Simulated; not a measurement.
# NF3, PBE0: a self-consistent calculation at fixed positions

Program: an electronic-structure code (development build), plane waves with its own PAW datasets. The system is an isolated atom, molecule or cluster in a periodic box.

## Input

Lengths are in Å, energies in eV and positions fractional. Keys for the starting density, mixing and convergence are left out.

```yaml
crystal:
  lattice:
    - [9.56941, 0.0, 0.0]
    - [0.0, 9.990765, 0.0]
    - [0.0, 0.0, 10.159592]
  atoms:
    - { symbol: "N", position: [0.539224851, 0.53726566, 0.470865015] }
    - { symbol: F, position: [0.503166757, 0.515098567, 0.589828838] }
    - { symbol: F, position: [0.564532025, 0.417102368, 0.421577853] }
    - { symbol: F, position: [0.435467975, 0.582897632, 0.410171162] }
kpoints:
  mp_grid: { grid: [1, 1, 1], shift: [0, 0, 0] }
magnetization:
  spin_polarized: false
scf:
  occupations: { method: fermi_dirac }
hamiltonian:
  pseudopotentials: { kind: paw }
  xc: pbe0
basis:
  ecutwfc: 420
```

## Result

- Free energy: -2801.3641 eV per cell, -700.3410 eV per atom (its zero depends on the PAW datasets)
- Valence electrons: 26
- k-points at the start of the run: 1
- Spin: not polarised

Electrons near each atom are the smooth valence density's integral over a sphere (radii in Å: N 1.02, F 0.96). The spheres may overlap, only waves up to 11 Å⁻¹ are summed, and the values aren't ionic charges.

| Atom | Electrons |
|---|---|
| N 1 | 6.61 |
| F 2 | 6.98 |
| F 3 | 6.91 |
| F 4 | 7.01 |

Long-wave Fourier components of the smooth valence density, as its integral over the cell times exp(-iG·r), in electrons:

| h k l | d, Å | Re | Im |
|---|---|---|---|
| 0 0 1 | 10.160 | -22.2 | -4.10 |
| 0 1 0 | 9.991 | -23.2 | 1.74 |
| 1 0 0 | 9.569 | -23.9 | 1.34 |
| 0 1 1 | 7.123 | 19.9 | 1.63 |
| 0 1 -1 | 7.123 | 19.8 | -4.52 |
| 1 0 1 | 6.966 | 20.4 | 2.05 |
| 1 0 -1 | 6.966 | 20.4 | -4.73 |
| 1 1 0 | 6.911 | 23.7 | -2.86 |
| 1 -1 0 | 6.911 | 19.1 | 0.39 |
| 1 1 1 | 5.714 | -20.2 | -1.14 |
| 1 1 -1 | 5.714 | -20.2 | 6.31 |
| 1 -1 1 | 5.714 | -16.3 | -1.36 |
| 1 -1 -1 | 5.714 | -16.4 | 1.12 |
| 0 0 2 | 5.080 | 12.8 | 6.79 |

This state isn't known to be the ground state.
